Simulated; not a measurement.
# SnS2, PBE: a self-consistent calculation at fixed positions

Program: an electronic-structure code (development build), plane waves with its own PAW datasets. The cell is strained, with displaced atoms. It was generated, and needn't be a real material.

## Input

Lengths are in Å, energies in eV and positions fractional. Keys for the starting density, mixing and convergence are left out.

```yaml
crystal:
  lattice:
    - [1.700398, 3.116735, 0.094309]
    - [-1.729474, 3.133522, 0.076184]
    - [0.029294, 0.159097, 5.872532]
  atoms:
    - { symbol: Sn, position: [0.989327, 0.005448, 0.998962] }
    - { symbol: S, position: [0.654012, 0.689447, 0.73434] }
    - { symbol: S, position: [0.336963, 0.337373, 0.252164] }
kpoints:
  mp_grid: { grid: [6, 6, 3], shift: [0.0, 0.0, 0.0] }
magnetization:
  spin_polarized: false
scf:
  occupations: { method: fermi_dirac }
  lower_state_search: "off"
hamiltonian:
  pseudopotentials: { kind: paw }
  xc: pbe
basis:
  ecutwfc: 420
```

## Result

- Free energy: -7829.0900 eV per cell, -2609.6967 eV per atom (its zero depends on the PAW datasets)
- Energy extrapolated to zero smearing: -7829.0898 eV per cell
- Valence electrons: 26
- k-points at the start of the run: 56
- Spin: not polarised

Electrons near each atom are the smooth valence density's integral over a sphere (radii in Å: Sn 1.40, S 1.32). The spheres may overlap, only waves up to 11 Å⁻¹ are summed, and the values aren't ionic charges.

| Atom | Electrons |
|---|---|
| Sn 1 | 12.39 |
| S 2 | 5.34 |
| S 3 | 5.40 |

Long-wave Fourier components of the smooth valence density, as its integral over the cell times exp(-iG·r), in electrons:

| h k l | d, Å | Re | Im |
|---|---|---|---|
| 0 0 1 | 5.866 | 11.2 | 0.07 |
| 1 1 0 | 3.122 | 5.54 | 0.43 |
| 0 1 0 | 3.019 | 5.74 | -0.09 |
| 1 0 0 | 2.993 | 5.17 | 0.45 |
| 0 0 2 | 2.933 | 2.95 | -0.32 |
| 1 1 1 | 2.820 | 11.8 | 0.24 |
| 1 0 1 | 2.705 | 3.83 | 0.30 |
| 0 1 1 | 2.703 | 3.59 | -0.04 |
| 1 1 -1 | 2.696 | 3.72 | 0.56 |
| 0 1 -1 | 2.666 | 11.1 | -0.78 |
| 1 0 -1 | 2.629 | 10.7 | 0.38 |
| 1 1 2 | 2.198 | 7.04 | 0.30 |
| 1 0 2 | 2.133 | 6.94 | 0.60 |
| 0 1 2 | 2.122 | 6.68 | -0.11 |

This state isn't known to be the ground state.
